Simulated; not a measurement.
# Pd4Mg4, PBE: a self-consistent calculation at fixed positions

Program: an electronic-structure code (development build), plane waves with its own PAW datasets. The cell is strained, with displaced atoms. It was generated, and needn't be a real material.

## Input

Lengths are in Å, energies in eV and positions fractional. Keys for the starting density, mixing and convergence are left out.

```yaml
crystal:
  lattice:
    - [3.286158, 3.11875, -3.269716]
    - [-3.269186, 3.186039, 3.353977]
    - [3.073214, 0.050617, 3.107388]
  atoms:
    - { symbol: Pd, position: [0.280076, 0.28563, 0.542036] }
    - { symbol: Pd, position: [0.714902, 0.753968, 0.44294] }
    - { symbol: Pd, position: [0.528302, 0.026081, 0.97125] }
    - { symbol: Pd, position: [0.022965, 0.53126, 0.054477] }
    - { symbol: Mg, position: [0.983272, 0.975807, 0.954464] }
    - { symbol: Mg, position: [0.51759, 0.526334, 0.006892] }
    - { symbol: Mg, position: [0.705941, 0.193083, 0.481624] }
    - { symbol: Mg, position: [0.237328, 0.744156, 0.513364] }
kpoints:
  mp_grid: { grid: [4, 4, 4], shift: [0.0, 0.0, 0.5] }
magnetization:
  spin_polarized: false
scf:
  occupations: { method: fermi_dirac }
  lower_state_search: "off"
hamiltonian:
  pseudopotentials: { kind: paw }
  xc: pbe
basis:
  ecutwfc: 420
```

## Result

- Free energy: -35590.8779 eV per cell, -4448.8597 eV per atom (its zero depends on the PAW datasets)
- Energy extrapolated to zero smearing: -35590.8239 eV per cell
- Valence electrons: 112
- k-points at the start of the run: 32
- Spin: not polarised

Electrons near each atom are the smooth valence density's integral over a sphere (radii in Å: Pd 1.40, Mg 1.40). The spheres may overlap, only waves up to 11 Å⁻¹ are summed, and the values aren't ionic charges.

| Atom | Electrons |
|---|---|
| Pd 1 | 17.33 |
| Pd 2 | 17.44 |
| Pd 3 | 17.39 |
| Pd 4 | 17.31 |
| Mg 5 | 9.20 |
| Mg 6 | 9.36 |
| Mg 7 | 9.39 |
| Mg 8 | 9.27 |

Long-wave Fourier components of the smooth valence density, as its integral over the cell times exp(-iG·r), in electrons:

| h k l | d, Å | Re | Im |
|---|---|---|---|
| 0 1 0 | 5.256 | -0.24 | 4.17 |
| 1 0 0 | 5.186 | -7.90 | 1.98 |
| 1 -1 0 | 4.659 | -0.43 | 3.98 |
| 0 0 1 | 4.369 | 0.10 | -1.87 |
| 0 1 1 | 3.402 | 7.72 | 9.96 |
| 1 0 1 | 3.363 | 13.5 | -0.64 |
| 1 0 -1 | 3.320 | -2.26 | 6.19 |
| 0 1 -1 | 3.320 | -6.80 | -5.43 |
| 1 -1 -1 | 3.204 | -18.6 | -6.78 |
| 1 -1 1 | 3.171 | -16.6 | -0.93 |
| 1 1 0 | 3.151 | -18.7 | 15.7 |
| 1 -2 0 | 2.802 | -3.01 | -1.06 |
| 2 -1 0 | 2.770 | -6.27 | -1.29 |
| 0 2 0 | 2.628 | 0.68 | -7.38 |

This state isn't known to be the ground state.
